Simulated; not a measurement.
# NCH3, r2SCAN: a self-consistent calculation at fixed positions

Program: an electronic-structure code (development build), plane waves with its own PAW datasets. The system is an isolated atom, molecule or cluster in a periodic box.

## Input

Lengths are in Å, energies in eV and positions fractional. Keys for the starting density, mixing and convergence are left out.

```yaml
crystal:
  lattice:
    - [9.060904, 0.0, 0.0]
    - [0.0, 8.479103, 0.0]
    - [0.0, 0.0, 9.27327]
  atoms:
    - { symbol: "N", position: [0.429073023, 0.582343922, 0.462188911] }
    - { symbol: C, position: [0.560530403, 0.523501132, 0.522391957] }
    - { symbol: H, position: [0.390838322, 0.538623134, 0.381887813] }
    - { symbol: H, position: [0.609161678, 0.417656078, 0.478874615] }
    - { symbol: H, position: [0.608396081, 0.567147766, 0.618112187] }
kpoints:
  mp_grid: { grid: [1, 1, 1], shift: [0.0, 0.0, 0.0] }
magnetization:
  spin_polarized: false
scf:
  occupations: { method: fixed }
  lower_state_search: "off"
hamiltonian:
  pseudopotentials: { kind: paw }
  xc: r2scan
basis:
  ecutwfc: 500
```

## Result

- Free energy: -682.7415 eV per cell, -136.5483 eV per atom (its zero depends on the PAW datasets)
- Valence electrons: 12
- k-points at the start of the run: 1
- Spin: not polarised

Electrons near each atom are the smooth valence density's integral over a sphere (radii in Å: N 1.02, C 1.06, H 0.66). The spheres may overlap, only waves up to 11 Å⁻¹ are summed, and the values aren't ionic charges.

| Atom | Electrons |
|---|---|
| N 1 | 5.25 |
| C 2 | 4.42 |
| H 3 | 1.21 |
| H 4 | 0.90 |
| H 5 | 0.92 |

Long-wave Fourier components of the smooth valence density, as its integral over the cell times exp(-iG·r), in electrons:

| h k l | d, Å | Re | Im |
|---|---|---|---|
| 0 0 1 | 9.273 | -10.8 | -0.69 |
| 1 0 0 | 9.061 | -10.0 | -0.23 |
| 0 1 0 | 8.479 | -10.3 | 3.21 |
| 1 0 1 | 6.481 | 7.83 | 0.80 |
| 1 0 -1 | 6.481 | 10.3 | -0.38 |
| 0 1 1 | 6.258 | 9.59 | -2.32 |
| 0 1 -1 | 6.258 | 8.93 | -3.38 |
| 1 1 0 | 6.191 | 9.66 | -2.70 |
| 1 -1 0 | 6.191 | 7.56 | 2.75 |
| 1 1 1 | 5.149 | -8.02 | 1.49 |
| 1 1 -1 | 5.149 | -9.55 | 3.35 |
| 1 -1 1 | 5.149 | -5.41 | -2.43 |
| 1 -1 -1 | 5.149 | -8.14 | -2.47 |
| 0 0 2 | 4.637 | 7.90 | 1.22 |

This state isn't known to be the ground state.
